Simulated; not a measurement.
# Sr3V2O8, r2SCAN: a self-consistent calculation at fixed positions

Program: an electronic-structure code (development build), plane waves with its own PAW datasets. The cell is strained, with displaced atoms. It was generated, and needn't be a real material.

## Input

Lengths are in Å, energies in eV and positions fractional. Keys for the starting density, mixing and convergence are left out.

```yaml
crystal:
  lattice:
    - [2.81183598, 1.63044108, 6.79306272]
    - [-2.86233879, 1.66276091, 6.80642126]
    - [0.00273842, -3.27120481, 6.79441413]
  atoms:
    - { symbol: Sr, position: [0.98867131, 0.00378016, 0.0048721] }
    - { symbol: Sr, position: [0.80070884, 0.78758574, 0.79882247] }
    - { symbol: Sr, position: [0.20819227, 0.20466569, 0.19717165] }
    - { symbol: V, position: [0.59631077, 0.60082673, 0.5986379] }
    - { symbol: V, position: [0.41185712, 0.41967631, 0.38776084] }
    - { symbol: O, position: [0.66874108, 0.67661471, 0.67275643] }
    - { symbol: O, position: [0.32981388, 0.32847936, 0.3220774] }
    - { symbol: O, position: [0.74027009, 0.23922476, 0.72129323] }
    - { symbol: O, position: [0.71623173, 0.73480968, 0.24598533] }
    - { symbol: O, position: [0.24312897, 0.72427283, 0.72003093] }
    - { symbol: O, position: [0.28264502, 0.74918471, 0.27009234] }
    - { symbol: O, position: [0.74705017, 0.2769386, 0.27288706] }
    - { symbol: O, position: [0.26079743, 0.27650799, 0.75788229] }
kpoints:
  mp_grid: { grid: [4, 4, 4], shift: [0.0, 0.5, 0.0] }
magnetization:
  spin_polarized: false
scf:
  occupations: { method: gaussian, width: 0.0195 }
  lower_state_search: "off"
hamiltonian:
  pseudopotentials: { kind: paw }
  xc: r2scan
basis:
  ecutwfc: 500
```

## Result

- Free energy: -21066.2076 eV per cell, -1620.4775 eV per atom (its zero depends on the PAW datasets)
- Energy extrapolated to zero smearing: -21066.2076 eV per cell
- Valence electrons: 104
- k-points at the start of the run: 32
- Spin: not polarised

Electrons near each atom are the smooth valence density's integral over a sphere (radii in Å: Sr 1.40, V 1.40, O 0.95). The spheres may overlap, only waves up to 11 Å⁻¹ are summed, and the values aren't ionic charges.

| Atom | Electrons |
|---|---|
| Sr 1 | 7.96 |
| Sr 2 | 7.97 |
| Sr 3 | 7.97 |
| V 4 | 15.64 |
| V 5 | 15.96 |
| O 6 | 5.98 |
| O 7 | 5.81 |
| O 8 | 5.72 |
| O 9 | 5.75 |
| O 10 | 5.75 |
| O 11 | 5.87 |
| O 12 | 5.86 |
| O 13 | 5.72 |

Long-wave Fourier components of the smooth valence density, as its integral over the cell times exp(-iG·r), in electrons:

| h k l | d, Å | Re | Im |
|---|---|---|---|
| 1 1 1 | 6.798 | 1.55 | -0.37 |
| 0 1 0 | 4.806 | -15.0 | 1.09 |
| 0 0 1 | 4.778 | -13.2 | -0.97 |
| 1 0 0 | 4.753 | -14.7 | 0.72 |
| 1 0 1 | 4.436 | 7.26 | 2.14 |
| 1 1 0 | 4.433 | 8.51 | -0.73 |
| 0 1 1 | 4.415 | 7.13 | -0.90 |
| 1 2 1 | 3.557 | -14.7 | 1.57 |
| 1 1 2 | 3.536 | -16.2 | -0.75 |
| 2 1 1 | 3.524 | -15.7 | 1.92 |
| 2 2 2 | 3.399 | -22.5 | 0.76 |
| 2 2 1 | 3.143 | 20.9 | -1.62 |
| 2 1 2 | 3.137 | 21.4 | -1.56 |
| 1 2 2 | 3.137 | 21.9 | -0.64 |

This state isn't known to be the ground state.
